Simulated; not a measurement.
# YF11Zr2Pd, PBE: a self-consistent calculation at fixed positions

Program: an electronic-structure code (development build), plane waves with its own PAW datasets. The cell is a known structure type with other elements put in, then strained and with its atoms displaced. It was generated, and needn't be a real material.

## Input

Lengths are in Å, energies in eV and positions fractional. Keys for the starting density, mixing and convergence are left out.

```yaml
crystal:
  lattice:
    - [5.377551, -1.771976, 5.071625]
    - [-0.630288, 5.504494, 0.021657]
    - [-2.257138, -1.966096, 5.247792]
  atoms:
    - { symbol: "Y", position: [0.00643, 0.008415, 0.992376] }
    - { symbol: F, position: [0.370717, 0.756135, 0.236533] }
    - { symbol: F, position: [0.653871, 0.270382, 0.731037] }
    - { symbol: F, position: [0.5109, 0.505378, 0.512977] }
    - { symbol: F, position: [0.705658, 0.20911, 0.222751] }
    - { symbol: F, position: [0.304658, 0.795741, 0.756298] }
    - { symbol: Zr, position: [0.240447, 0.499788, 0.501653] }
    - { symbol: Zr, position: [0.757788, 0.493103, 0.511852] }
    - { symbol: Pd, position: [0.515464, 0.013756, 0.999329] }
    - { symbol: F, position: [0.982943, 0.321024, 0.322589] }
    - { symbol: F, position: [0.006823, 0.647111, 0.660215] }
    - { symbol: F, position: [0.303703, 0.21862, 0.211831] }
    - { symbol: F, position: [0.700311, 0.771861, 0.788018] }
    - { symbol: F, position: [0.113447, 0.262199, 0.727389] }
    - { symbol: F, position: [0.881727, 0.732096, 0.24866] }
kpoints:
  mp_grid: { grid: [3, 4, 4], shift: [0.5, 0.5, 0.0] }
magnetization:
  spin_polarized: false
scf:
  occupations: { method: cold, width: 0.0135 }
  lower_state_search: "off"
hamiltonian:
  pseudopotentials: { kind: paw }
  xc: pbe
basis:
  ecutwfc: 420
```

## Result

- Free energy: -28094.9559 eV per cell, -1872.9971 eV per atom (its zero depends on the PAW datasets)
- Energy extrapolated to zero smearing: -28094.9560 eV per cell
- Valence electrons: 130
- k-points at the start of the run: 24
- Spin: not polarised

Electrons near each atom are the smooth valence density's integral over a sphere (radii in Å: Y 1.40, F 0.96, Zr 1.40, Pd 1.40). The spheres may overlap, only waves up to 11 Å⁻¹ are summed, and the values aren't ionic charges.

| Atom | Electrons |
|---|---|
| Y 1 | 8.77 |
| F 2 | 6.72 |
| F 3 | 6.80 |
| F 4 | 6.84 |
| F 5 | 6.75 |
| F 6 | 6.75 |
| Zr 7 | 10.68 |
| Zr 8 | 11.08 |
| Pd 9 | 17.47 |
| F 10 | 6.81 |
| F 11 | 6.82 |
| F 12 | 6.77 |
| F 13 | 6.80 |
| F 14 | 6.81 |
| F 15 | 6.75 |

Long-wave Fourier components of the smooth valence density, as its integral over the cell times exp(-iG·r), in electrons:

| h k l | d, Å | Re | Im |
|---|---|---|---|
| 1 0 0 | 6.813 | -6.65 | 3.13 |
| 0 0 1 | 5.471 | -3.88 | 1.27 |
| 1 0 1 | 5.197 | -11.0 | 1.12 |
| 0 1 0 | 5.184 | -3.79 | -2.47 |
| 1 -1 0 | 4.668 | -13.4 | 0.26 |
| 1 -1 1 | 4.528 | -6.46 | 1.19 |
| 0 1 -1 | 4.151 | 55.2 | 2.24 |
| 1 1 0 | 3.736 | -7.75 | -2.03 |
| 1 0 -1 | 3.704 | -8.82 | 0.91 |
| 2 -1 1 | 3.479 | 0.93 | -1.29 |
| 0 1 1 | 3.466 | 34.2 | -2.48 |
| 2 0 1 | 3.456 | 42.0 | -1.73 |
| 2 0 0 | 3.406 | 2.58 | -1.84 |
| 2 -1 0 | 3.200 | 35.4 | -1.15 |

This state isn't known to be the ground state.
